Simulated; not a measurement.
# Co4Se4, PBE: a self-consistent calculation at fixed positions

Program: an electronic-structure code (development build), plane waves with its own PAW datasets. The cell is strained, with displaced atoms. It was generated, and needn't be a real material.

## Input

Lengths are in Å, energies in eV and positions fractional. Keys for the starting density, mixing and convergence are left out.

```yaml
crystal:
  lattice:
    - [5.129282, 3.045985, 0.001841]
    - [-1.690248, 3.012188, -0.094763]
    - [1.79006, 2.910007, 5.220759]
  atoms:
    - { symbol: Co, position: [0.98965, 0.999614, 0.021974], spin: 3.0 }
    - { symbol: Co, position: [0.520238, 0.472519, 0.01411], spin: 3.0 }
    - { symbol: Co, position: [0.259677, 0.27949, 0.498831], spin: 3.0 }
    - { symbol: Co, position: [0.770195, 0.76352, 0.503284], spin: 3.0 }
    - { symbol: Se, position: [0.059183, 0.383913, 0.245563], spin: 0.0 }
    - { symbol: Se, position: [0.553454, 0.932587, 0.249063], spin: 0.0 }
    - { symbol: Se, position: [0.422798, 0.110813, 0.778103], spin: 0.0 }
    - { symbol: Se, position: [0.950358, 0.574764, 0.740577], spin: 0.0 }
kpoints:
  mp_grid: { grid: [4, 5, 4], shift: [0.0, 0.0, 0.0] }
magnetization:
  spin_polarized: true
scf:
  occupations: { method: fermi_dirac, width: 0.0101 }
hamiltonian:
  pseudopotentials: { kind: paw }
  xc: pbe
basis:
  ecutwfc: 420
```

## Result

- Free energy: -42380.3477 eV per cell, -5297.5435 eV per atom (its zero depends on the PAW datasets)
- Energy extrapolated to zero smearing: -42380.3465 eV per cell
- Valence electrons: 132
- k-points at the start of the run: 42
- Spin: collinear, with every site's spin moment under 0.01 μB

Electrons near each atom are the smooth valence density's integral over a sphere (radii in Å: Co 1.39, Se 1.40). The spheres may overlap, only waves up to 11 Å⁻¹ are summed, and the values aren't ionic charges.

| Atom | Electrons |
|---|---|
| Co 1 | 17.30 |
| Co 2 | 17.37 |
| Co 3 | 17.33 |
| Co 4 | 17.14 |
| Se 5 | 15.41 |
| Se 6 | 15.61 |
| Se 7 | 15.34 |
| Se 8 | 15.56 |

Long-wave Fourier components of the smooth valence density, as the integral over the cell of the density times exp(-iG·r), in electrons:

| h k l | d, Å | Re | Im |
|---|---|---|---|
| 0 0 1 | 5.261 | 1.87 | -3.47 |
| 1 0 1 | 5.192 | -2.11 | 2.07 |
| 1 0 0 | 5.185 | 1.84 | 0.17 |
| 0 1 0 | 3.331 | -0.64 | -7.23 |
| 0 1 1 | 3.227 | 1.97 | -8.21 |
| 1 0 2 | 3.026 | 2.74 | -2.24 |
| 1 0 -1 | 3.021 | -4.15 | 0.91 |
| 1 1 1 | 3.018 | 39.6 | -7.38 |
| 2 0 1 | 2.982 | 20.8 | -9.94 |
| 1 -1 0 | 2.955 | 25.1 | -2.47 |
| 1 1 0 | 2.672 | -38.5 | 6.08 |
| 0 0 2 | 2.631 | 7.56 | -4.06 |
| 1 -1 1 | 2.629 | 30.4 | -6.16 |
| 2 0 2 | 2.596 | -31.2 | -2.04 |

This state isn't known to be the ground state.
